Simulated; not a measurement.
# Mg4Bi4Ca2, a composed functional: a self-consistent calculation at fixed positions

Program: an electronic-structure code (development build), plane waves with its own PAW datasets. The cell is a known structure type with other elements put in, at an estimated volume, with no exact symmetry. It was generated, and needn't be a real material.

## Input

Lengths are in Å, energies in eV and positions fractional. Keys for the starting density, mixing and convergence are left out.

```yaml
crystal:
  lattice:
    - [7.24617871, 4.22648058, 0.08470066]
    - [-2.41607915, 4.22767007, -0.03761722]
    - [0.09930278, -0.01319382, 7.96064829]
  atoms:
    - { symbol: Mg, position: [0.150435, 0.501641, 0.615755] }
    - { symbol: Mg, position: [0.684993, 0.991755, 0.624866] }
    - { symbol: Mg, position: [0.319778, 0.016592, 0.380823] }
    - { symbol: Mg, position: [0.85163, 0.510126, 0.355855] }
    - { symbol: Bi, position: [0.174776, 0.541166, 0.253605] }
    - { symbol: Bi, position: [0.667775, 0.9817, 0.236678] }
    - { symbol: Bi, position: [0.3139, 0.00896, 0.725868] }
    - { symbol: Bi, position: [0.824391, 0.517387, 0.76136] }
    - { symbol: Ca, position: [0.99533, 0.012042, 0.99261] }
    - { symbol: Ca, position: [0.498098, 0.483772, 0.006491] }
kpoints:
  mp_grid: { grid: [2, 4, 3], shift: [0.5, 0.5, 0.5] }
magnetization:
  spin_polarized: false
scf:
  occupations: { method: methfessel_paxton, width: 0.0127 }
  lower_state_search: "off"
hamiltonian:
  pseudopotentials: { kind: paw }
  xc: { exchange: rpbe, correlation: lda }
basis:
  ecutwfc: 420
```

## Result

- Free energy: -61488.3459 eV per cell, -6148.8346 eV per atom (its zero depends on the PAW datasets)
- Energy extrapolated to zero smearing: -61488.3459 eV per cell
- Valence electrons: 120
- k-points at the start of the run: 12
- Spin: not polarised

Electrons near each atom are the smooth valence density's integral over a sphere (radii in Å: Mg 1.40, Bi 1.40, Ca 1.40). The spheres may overlap, only waves up to 11 Å⁻¹ are summed, and the values aren't ionic charges.

| Atom | Electrons |
|---|---|
| Mg 1 | 8.87 |
| Mg 2 | 8.79 |
| Mg 3 | 8.89 |
| Mg 4 | 8.81 |
| Bi 5 | 13.10 |
| Bi 6 | 13.04 |
| Bi 7 | 13.07 |
| Bi 8 | 13.07 |
| Ca 9 | 8.33 |
| Ca 10 | 8.31 |

Long-wave Fourier components of the smooth valence density, as its integral over the cell times exp(-iG·r), in electrons:

| h k l | d, Å | Re | Im |
|---|---|---|---|
| 1 0 0 | 8.387 | 3.64 | -0.49 |
| 0 0 1 | 7.959 | -8.60 | -0.96 |
| 1 0 1 | 5.832 | -2.19 | 6.30 |
| 1 0 -1 | 5.716 | -0.51 | 3.61 |
| 0 1 0 | 4.869 | 0.33 | 3.77 |
| 1 1 0 | 4.227 | -22.9 | 1.76 |
| 1 -1 0 | 4.194 | -19.4 | -2.54 |
| 2 0 0 | 4.194 | -27.1 | -0.63 |
| 0 1 -1 | 4.182 | -4.65 | -2.60 |
| 0 1 1 | 4.125 | 1.08 | 0.41 |
| 0 0 2 | 3.979 | -27.4 | -3.01 |
| 1 -1 1 | 3.747 | 38.3 | 4.81 |
| 2 0 1 | 3.741 | 11.3 | -1.94 |
| 1 1 -1 | 3.739 | 8.27 | 1.01 |

This state isn't known to be the ground state.
